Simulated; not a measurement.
# Sn2Cl2, a composed functional: a self-consistent calculation at fixed positions

Program: an electronic-structure code (development build), plane waves with its own PAW datasets. The cell is a known structure type with other elements put in, then strained and with its atoms displaced. It was generated, and needn't be a real material.

## Input

Lengths are in Å, energies in eV and positions fractional. Keys for the starting density, mixing and convergence are left out.

```yaml
crystal:
  lattice:
    - [-0.006454, 4.538662, 0.005179]
    - [4.578734, -0.006454, -0.005462]
    - [2.292809, 2.259781, -5.666213]
  atoms:
    - { symbol: Sn, position: [0.113793, 0.141137, 0.765555] }
    - { symbol: Sn, position: [0.905481, 0.889552, 0.23026] }
    - { symbol: Cl, position: [0.345588, 0.332652, 0.311097] }
    - { symbol: Cl, position: [0.646033, 0.637122, 0.692658] }
kpoints:
  mp_grid: { grid: [3, 3, 2], shift: [0, 0, 0] }
magnetization:
  spin_polarized: false
scf:
  occupations: { method: fermi_dirac, width: 0.102 }
hamiltonian:
  pseudopotentials: { kind: paw }
  xc:
    exchange: hjs_pbesol
    correlation: pbesol
    exx: { coeff: 0.214, omega: 0.239 }
basis:
  ecutwfc: 420
```

## Result

The hybrid ran on the mesh above. Its free energy and density were then corrected to a 4×4×3 mesh, by adding the change that a PBEsol run showed between the two meshes.

- Free energy: -14073.2622 eV per cell, -3518.3156 eV per atom (its zero depends on the PAW datasets)
- Valence electrons: 42
- k-points at the start of the run: 10
- Spin: not polarised

Electrons near each atom are the smooth valence density's integral over a sphere (radii in Å: Sn 1.40, Cl 1.28). The spheres may overlap, only waves up to 11 Å⁻¹ are summed, and the values aren't ionic charges.

| Atom | Electrons |
|---|---|
| Sn 1 | 12.07 |
| Sn 2 | 12.06 |
| Cl 3 | 6.16 |
| Cl 4 | 6.15 |

Long-wave Fourier components of the smooth valence density, as its integral over the cell times exp(-iG·r), in electrons:

| h k l | d, Å | Re | Im |
|---|---|---|---|
| 0 0 1 | 5.666 | -1.50 | 0.08 |
| 0 1 1 | 4.249 | 10.5 | -1.78 |
| 0 1 0 | 4.242 | 8.65 | -1.91 |
| 1 0 0 | 4.217 | 10.3 | -1.12 |
| 1 0 1 | 4.210 | 8.77 | -0.74 |
| 1 -1 0 | 3.228 | 24.7 | 0.08 |
| 1 1 1 | 3.219 | 24.5 | -1.61 |
| 0 1 2 | 2.917 | -1.68 | 1.06 |
| 0 1 -1 | 2.910 | -3.27 | 1.78 |
| 1 0 -1 | 2.907 | -1.54 | 0.84 |
| 1 0 2 | 2.900 | -3.42 | 0.36 |
| 0 0 2 | 2.833 | -19.6 | -0.27 |
| 1 -1 -1 | 2.809 | 1.51 | 0.22 |
| 1 -1 1 | 2.801 | -2.70 | 0.19 |

This state isn't known to be the ground state.
